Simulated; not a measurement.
# TbGe2Rb2, r2SCANh: a self-consistent calculation at fixed positions

Program: an electronic-structure code (development build), plane waves with its own PAW datasets. The cell is a known structure type with other elements put in, at an estimated volume. It was generated, and needn't be a real material.

## Input

Lengths are in Å, energies in eV and positions fractional. Keys for the starting density, mixing and convergence are left out.

```yaml
crystal:
  lattice:
    - [0.0, 4.81129477, 0.0]
    - [4.81129477, 0.0, 0.0]
    - [2.40564739, 2.40564739, -6.09341274]
  atoms:
    - { symbol: Tb, position: [0.0, 0.0, 0.0], spin: 6.0 }
    - { symbol: Ge, position: [0.3728, 0.3728, 0.2544] }
    - { symbol: Ge, position: [0.6272, 0.6272, 0.7456] }
    - { symbol: Rb, position: [0.75, 0.25, 0.5] }
    - { symbol: Rb, position: [0.25, 0.75, 0.5] }
kpoints:
  mp_grid: { grid: [2, 2, 2], shift: [0, 0, 0] }
magnetization:
  spin_polarized: true
scf:
  occupations: { method: fermi_dirac }
hamiltonian:
  pseudopotentials: { kind: paw }
  xc: r2scanh
basis:
  ecutwfc: 500
```

## Result

The hybrid ran on the mesh above. Its free energy and density were then corrected to a 4×4×3 mesh, by adding the change that an r2SCAN run showed between the two meshes.

- Free energy: -25111.0501 eV per cell, -5022.2100 eV per atom (its zero depends on the PAW datasets)
- Valence electrons: 65
- k-points at the start of the run: 4
- Spin: collinear
- Total spin moment of the cell: about 6.7 μB

Electrons near each atom are the smooth valence density's integral over a sphere (radii in Å: Tb 1.40, Ge 1.40, Rb 1.40). The spheres may overlap, only waves up to 11 Å⁻¹ are summed, and the values aren't ionic charges. The spin moments are the program's own, from other spheres that don't overlap.

| Atom | Electrons | Spin moment, μB |
|---|---|---|
| Tb 1 | 16.52 | 6.56 |
| Ge 2 | 12.82 | -0.03 |
| Ge 3 | 12.82 | -0.03 |
| Rb 4 | 7.65 | 0.04 |
| Rb 5 | 7.65 | 0.04 |

Long-wave Fourier components of the smooth valence density, as its integral over the cell times exp(-iG·r), in electrons:

| h k l | d, Å | Re | Im |
|---|---|---|---|
| 0 0 1 | 6.093 | 1.24 | 0.00 |
| 0 1 0 | 4.475 | -1.86 | 0.00 |
| 0 1 1 | 4.475 | -1.86 | 0.00 |
| 1 0 0 | 4.475 | -1.86 | 0.00 |
| 1 0 1 | 4.475 | -1.86 | 0.00 |
| 1 1 1 | 3.402 | 23.5 | 0.00 |
| 1 -1 0 | 3.402 | 23.5 | 0.00 |
| 0 1 2 | 3.104 | 26.3 | 0.00 |
| 0 1 -1 | 3.104 | 26.3 | 0.00 |
| 1 0 2 | 3.104 | 26.3 | 0.00 |
| 1 0 -1 | 3.104 | 26.3 | 0.00 |
| 0 0 2 | 3.047 | 0.45 | 0.00 |
| 1 1 0 | 2.970 | 18.9 | 0.00 |
| 1 -1 1 | 2.970 | 18.9 | 0.00 |

This state isn't known to be the ground state. A hybrid can settle in a wrong state on a partly filled d or f shell, so these values are doubtful.
